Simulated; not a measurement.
# Bi2S2Se, a composed functional: a self-consistent calculation at fixed positions

Program: an electronic-structure code (development build), plane waves with its own PAW datasets. The cell is a known structure type with other elements put in, then strained and with its atoms displaced. It was generated, and needn't be a real material.

## Input

Lengths are in Å, energies in eV and positions fractional. Keys for the starting density, mixing and convergence are left out.

```yaml
crystal:
  lattice:
    - [4.040788, -0.064688, 0.031532]
    - [-2.076415, 3.699696, -0.023004]
    - [-1.965854, 1.235388, 9.463992]
  atoms:
    - { symbol: Bi, position: [0.353871, 0.582508, 0.200043] }
    - { symbol: Bi, position: [0.575137, 0.394125, 0.785828] }
    - { symbol: S, position: [0.161333, 0.801275, 0.635162] }
    - { symbol: S, position: [0.81739, 0.244678, 0.380534] }
    - { symbol: Se, position: [0.034372, 0.062716, 0.005249] }
kpoints:
  mp_grid: { grid: [5, 5, 2], shift: [0.5, 0.5, 0.5] }
magnetization:
  spin_polarized: false
scf:
  occupations: { method: fermi_dirac }
  lower_state_search: "off"
hamiltonian:
  pseudopotentials: { kind: paw }
  xc: { exchange: r2scan, correlation: pbesol }
basis:
  ecutwfc: 500
```

## Result

- Free energy: -32154.2910 eV per cell, -6430.8582 eV per atom (its zero depends on the PAW datasets)
- Energy extrapolated to zero smearing: -32154.2909 eV per cell
- Valence electrons: 58
- k-points at the start of the run: 25
- Spin: not polarised

Electrons near each atom are the smooth valence density's integral over a sphere (radii in Å: Bi 1.40, S 1.32, Se 1.40). The spheres may overlap, only waves up to 11 Å⁻¹ are summed, and the values aren't ionic charges.

| Atom | Electrons |
|---|---|
| Bi 1 | 12.55 |
| Bi 2 | 12.58 |
| S 3 | 5.21 |
| S 4 | 5.14 |
| Se 5 | 15.06 |

Long-wave Fourier components of the smooth valence density, as its integral over the cell times exp(-iG·r), in electrons:

| h k l | d, Å | Re | Im |
|---|---|---|---|
| 0 0 1 | 9.481 | 14.9 | 0.15 |
| 0 0 2 | 4.741 | -5.60 | -2.45 |
| 0 1 0 | 3.638 | -2.95 | -5.93 |
| 1 -1 -1 | 3.550 | -3.02 | 1.05 |
| 0 1 1 | 3.547 | 11.2 | -3.28 |
| 1 -1 0 | 3.489 | 11.7 | 1.80 |
| 1 0 0 | 3.471 | 1.22 | -5.39 |
| 1 0 -1 | 3.382 | 12.5 | -1.57 |
| 0 1 -1 | 3.263 | 1.39 | -4.80 |
| 1 -1 -2 | 3.182 | 2.39 | 3.16 |
| 0 0 3 | 3.160 | 3.62 | -3.38 |
| 1 0 1 | 3.149 | -0.34 | -6.29 |
| 0 1 2 | 3.076 | 31.0 | -3.70 |
| 1 -1 1 | 3.055 | 31.9 | 5.55 |

This state isn't known to be the ground state.
